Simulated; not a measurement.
# SEu, PBE: a self-consistent calculation at fixed positions

Program: an electronic-structure code (development build), plane waves with its own PAW datasets. The cell is a known structure type with other elements put in, then strained and with its atoms displaced. It was generated, and needn't be a real material.

## Input

Lengths are in Å, energies in eV and positions fractional. Keys for the starting density, mixing and convergence are left out.

```yaml
crystal:
  lattice:
    - [-0.018046, 2.898195, 2.924066]
    - [2.824145, 0.002922, 2.903097]
    - [2.961918, 3.014999, -0.13485]
  atoms:
    - { symbol: S, position: [0.432026, 0.565878, 0.509219] }
    - { symbol: Eu, position: [0.970426, 0.005146, 0.003792] }
kpoints:
  mp_grid: { grid: [5, 5, 5], shift: [0.0, 0.0, 0.0] }
magnetization:
  spin_polarized: false
scf:
  occupations: { method: fermi_dirac }
  lower_state_search: "off"
hamiltonian:
  pseudopotentials: { kind: paw }
  xc: pbe
basis:
  ecutwfc: 420
```

## Result

- Free energy: -9666.0767 eV per cell, -4833.0383 eV per atom (its zero depends on the PAW datasets)
- Energy extrapolated to zero smearing: -9665.6511 eV per cell
- Valence electrons: 23
- k-points at the start of the run: 63
- Spin: not polarised

Electrons near each atom are the smooth valence density's integral over a sphere (radii in Å: S 1.32, Eu 1.40). The spheres may overlap, only waves up to 11 Å⁻¹ are summed, and the values aren't ionic charges.

| Atom | Electrons |
|---|---|
| S 1 | 5.38 |
| Eu 2 | 14.75 |

Long-wave Fourier components of the smooth valence density, as its integral over the cell times exp(-iG·r), in electrons:

| h k l | d, Å | Re | Im |
|---|---|---|---|
| 0 0 1 | 3.551 | 7.59 | -0.06 |
| 1 0 0 | 3.369 | 7.53 | 0.62 |
| 1 1 1 | 3.343 | 7.31 | 1.52 |
| 0 1 0 | 3.335 | 7.65 | 0.95 |
| 1 1 0 | 2.976 | 12.1 | 1.50 |
| 1 0 1 | 2.952 | 11.8 | 2.47 |
| 0 1 1 | 2.897 | 11.5 | -1.67 |
| 0 1 -1 | 2.135 | 7.57 | -0.43 |
| 1 0 -1 | 2.132 | 7.32 | 1.86 |
| 1 1 2 | 2.110 | 7.40 | 0.57 |
| 2 1 1 | 2.058 | 6.75 | 2.27 |
| 1 -1 0 | 2.028 | 6.48 | 1.94 |
| 1 2 1 | 2.024 | 6.76 | 0.21 |
| 1 1 -1 | 1.841 | 4.65 | 0.87 |

This state isn't known to be the ground state.
